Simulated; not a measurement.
# Ce3Ag, PBE: a self-consistent calculation at fixed positions

Program: an electronic-structure code (development build), plane waves with its own PAW datasets. The cell is a known structure type with other elements put in, then strained and with its atoms displaced. It was generated, and needn't be a real material.

## Input

Lengths are in Å, energies in eV and positions fractional. Keys for the starting density, mixing and convergence are left out.

```yaml
crystal:
  lattice:
    - [4.712254, -0.093712, 0.205021]
    - [-0.093712, 5.041625, -0.027034]
    - [0.205021, -0.027034, 4.787333]
  atoms:
    - { symbol: Ce, position: [0.012436, 0.520357, 0.52648] }
    - { symbol: Ce, position: [0.501568, 0.990496, 0.495383] }
    - { symbol: Ce, position: [0.501739, 0.503333, 0.015966] }
    - { symbol: Ag, position: [0.025921, 0.988107, 0.997398] }
kpoints:
  mp_grid: { grid: [4, 4, 4], shift: [0.5, 0.0, 0.5] }
magnetization:
  spin_polarized: false
scf:
  occupations: { method: fermi_dirac }
  lower_state_search: "off"
hamiltonian:
  pseudopotentials: { kind: paw }
  xc: pbe
basis:
  ecutwfc: 420
```

## Result

- Free energy: -27317.0108 eV per cell, -6829.2527 eV per atom (its zero depends on the PAW datasets)
- Energy extrapolated to zero smearing: -27316.6972 eV per cell
- Valence electrons: 55
- k-points at the start of the run: 32
- Spin: not polarised

Electrons near each atom are the smooth valence density's integral over a sphere (radii in Å: Ce 1.40, Ag 1.40). The spheres may overlap, only waves up to 11 Å⁻¹ are summed, and the values aren't ionic charges.

| Atom | Electrons |
|---|---|
| Ce 1 | 9.47 |
| Ce 2 | 9.43 |
| Ce 3 | 9.46 |
| Ag 4 | 18.06 |

Long-wave Fourier components of the smooth valence density, as its integral over the cell times exp(-iG·r), in electrons:

| h k l | d, Å | Re | Im |
|---|---|---|---|
| 0 1 0 | 5.039 | 7.98 | 2.98 |
| 0 0 1 | 4.774 | 8.12 | 0.56 |
| 1 0 0 | 4.697 | 7.84 | -3.06 |
| 1 -1 0 | 3.502 | 7.89 | -3.11 |
| 1 0 1 | 3.502 | 8.27 | 0.12 |
| 0 1 -1 | 3.480 | 8.27 | 0.39 |
| 0 1 1 | 3.451 | 8.05 | -0.21 |
| 1 1 0 | 3.373 | 8.36 | -0.56 |
| 1 0 -1 | 3.213 | 8.16 | -3.44 |
| 1 -1 1 | 2.923 | 25.0 | -3.79 |
| 1 1 1 | 2.830 | 23.9 | -2.57 |
| 1 -1 -1 | 2.734 | 22.6 | -2.11 |
| 1 1 -1 | 2.685 | 22.4 | -1.02 |
| 0 2 0 | 2.519 | 20.1 | 1.02 |

This state isn't known to be the ground state.
